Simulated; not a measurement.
# Pb2Bi2Cl2O4, r2SCAN: a self-consistent calculation at fixed positions

Program: an electronic-structure code (development build), plane waves with its own PAW datasets. The cell matches entry 9012425 of the Crystallography Open Database, at 0.988 times its volume per atom.

## Input

Lengths are in Å, energies in eV and positions fractional. Keys for the starting density, mixing and convergence are left out.

```yaml
crystal:
  lattice:
    - [-5.6037, 0.0, 0.0]
    - [0.0, -5.551915, 0.0]
    - [2.80185, 0.0, 6.186775]
  atoms:
    - { symbol: Pb, position: [0.385, 0.75, 0.77] }
    - { symbol: Pb, position: [0.615, 0.25, 0.23] }
    - { symbol: Bi, position: [0.09, 0.75, 0.18] }
    - { symbol: Bi, position: [0.91, 0.25, 0.82] }
    - { symbol: Cl, position: [0.75, 0.75, 0.5] }
    - { symbol: Cl, position: [0.25, 0.25, 0.5] }
    - { symbol: O, position: [0.75, 0.0, 0.0] }
    - { symbol: O, position: [0.25, 0.5, 0.0] }
    - { symbol: O, position: [0.25, 0.0, 0.0] }
    - { symbol: O, position: [0.75, 0.5, 0.0] }
kpoints:
  mp_grid: { grid: [4, 3, 3], shift: [0.5, 0.0, 0.5] }
magnetization:
  spin_polarized: false
scf:
  occupations: { method: fermi_dirac }
  lower_state_search: "off"
hamiltonian:
  pseudopotentials: { kind: paw }
  xc: r2scan
basis:
  ecutwfc: 500
```

## Result

- Free energy: -53108.9011 eV per cell, -5310.8901 eV per atom (its zero depends on the PAW datasets)
- Energy extrapolated to zero smearing: -53108.9011 eV per cell
- Valence electrons: 96
- k-points at the start of the run: 12
- Spin: not polarised

Electrons near each atom are the smooth valence density's integral over a sphere (radii in Å: Pb 1.40, Bi 1.40, Cl 1.28, O 0.95). The spheres may overlap, only waves up to 11 Å⁻¹ are summed, and the values aren't ionic charges.

| Atom | Electrons |
|---|---|
| Pb 1 | 11.84 |
| Pb 2 | 11.84 |
| Bi 3 | 12.67 |
| Bi 4 | 12.67 |
| Cl 5 | 6.21 |
| Cl 6 | 6.21 |
| O 7 | 5.67 |
| O 8 | 5.67 |
| O 9 | 5.67 |
| O 10 | 5.67 |

Long-wave Fourier components of the smooth valence density, as its integral over the cell times exp(-iG·r), in electrons:

| h k l | d, Å | Re | Im |
|---|---|---|---|
| 0 0 1 | 6.187 | 24.1 | 0.00 |
| 1 0 0 | 5.105 | 3.11 | 0.00 |
| 1 0 -1 | 5.105 | 3.11 | 0.00 |
| 0 1 1 | 4.132 | -0.72 | 0.00 |
| 0 1 -1 | 4.132 | 0.72 | 0.00 |
| 1 1 0 | 3.758 | 13.1 | 0.00 |
| 1 1 -1 | 3.758 | -13.1 | 0.00 |
| 1 -1 0 | 3.758 | -13.1 | 0.00 |
| 1 -1 -1 | 3.758 | 13.1 | 0.00 |
| 1 0 1 | 3.322 | 7.05 | 0.00 |
| 1 0 -2 | 3.322 | 7.05 | 0.00 |
| 0 0 2 | 3.093 | 0.56 | 0.00 |
| 1 1 1 | 2.850 | 32.9 | 0.00 |
| 1 1 -2 | 2.850 | -32.9 | 0.00 |

This state isn't known to be the ground state.
